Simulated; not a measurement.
# CH2, r2SCAN: a self-consistent calculation at fixed positions

Program: an electronic-structure code (development build), plane waves with its own PAW datasets. The system is an isolated atom, molecule or cluster in a periodic box.

## Input

Lengths are in Å, energies in eV and positions fractional. Keys for the starting density, mixing and convergence are left out.

```yaml
crystal:
  lattice:
    - [10.543629, 0.0, 0.0]
    - [0.0, 10.190645, 0.0]
    - [0.0, 0.0, 10.061063]
  atoms:
    - { symbol: C, position: [0.45497747, 0.508802856, 0.528700665], spin: 2.0 }
    - { symbol: H, position: [0.468513472, 0.444311543, 0.445257368] }
    - { symbol: H, position: [0.54502253, 0.555688457, 0.554742632] }
kpoints:
  mp_grid: { grid: [1, 1, 1], shift: [0.0, 0.0, 0.0] }
magnetization:
  spin_polarized: true
scf:
  occupations: { method: gaussian, width: 0.0176 }
hamiltonian:
  pseudopotentials: { kind: paw }
  xc: r2scan
basis:
  ecutwfc: 500
```

## Result

- Free energy: -279.5708 eV per cell, -93.1903 eV per atom (its zero depends on the PAW datasets)
- Energy extrapolated to zero smearing: -279.5708 eV per cell
- Valence electrons: 6
- k-points at the start of the run: 1
- Spin: collinear
- Total spin moment of the cell: about 2.0 μB

Electrons near each atom are the smooth valence density's integral over a sphere (radii in Å: C 1.06, H 0.66). The spheres may overlap, only waves up to 11 Å⁻¹ are summed, and the values aren't ionic charges. The spin moments are the program's own, from other spheres that don't overlap.

| Atom | Electrons | Spin moment, μB |
|---|---|---|
| C 1 | 3.78 | 0.36 |
| H 2 | 0.88 | 0.01 |
| H 3 | 0.86 | 0.01 |

Long-wave Fourier components of the smooth valence density, as its integral over the cell times exp(-iG·r), in electrons:

| h k l | d, Å | Re | Im |
|---|---|---|---|
| 1 0 0 | 10.544 | -5.53 | -1.04 |
| 0 1 0 | 10.191 | -5.59 | 0.22 |
| 0 0 1 | 10.061 | -5.54 | 0.71 |
| 1 1 0 | 7.327 | 5.08 | 0.79 |
| 1 -1 0 | 7.327 | 5.23 | 1.18 |
| 1 0 1 | 7.279 | 5.15 | 0.32 |
| 1 0 -1 | 7.279 | 5.06 | 1.62 |
| 0 1 1 | 7.160 | 4.96 | -0.87 |
| 0 1 -1 | 7.160 | 5.37 | 0.47 |
| 1 1 1 | 5.923 | -4.55 | -0.12 |
| 1 1 -1 | 5.923 | -4.85 | -1.34 |
| 1 -1 1 | 5.923 | -5.07 | -0.49 |
| 1 -1 -1 | 5.923 | -4.59 | -1.71 |
| 2 0 0 | 5.272 | 4.33 | 1.71 |

This state isn't known to be the ground state.
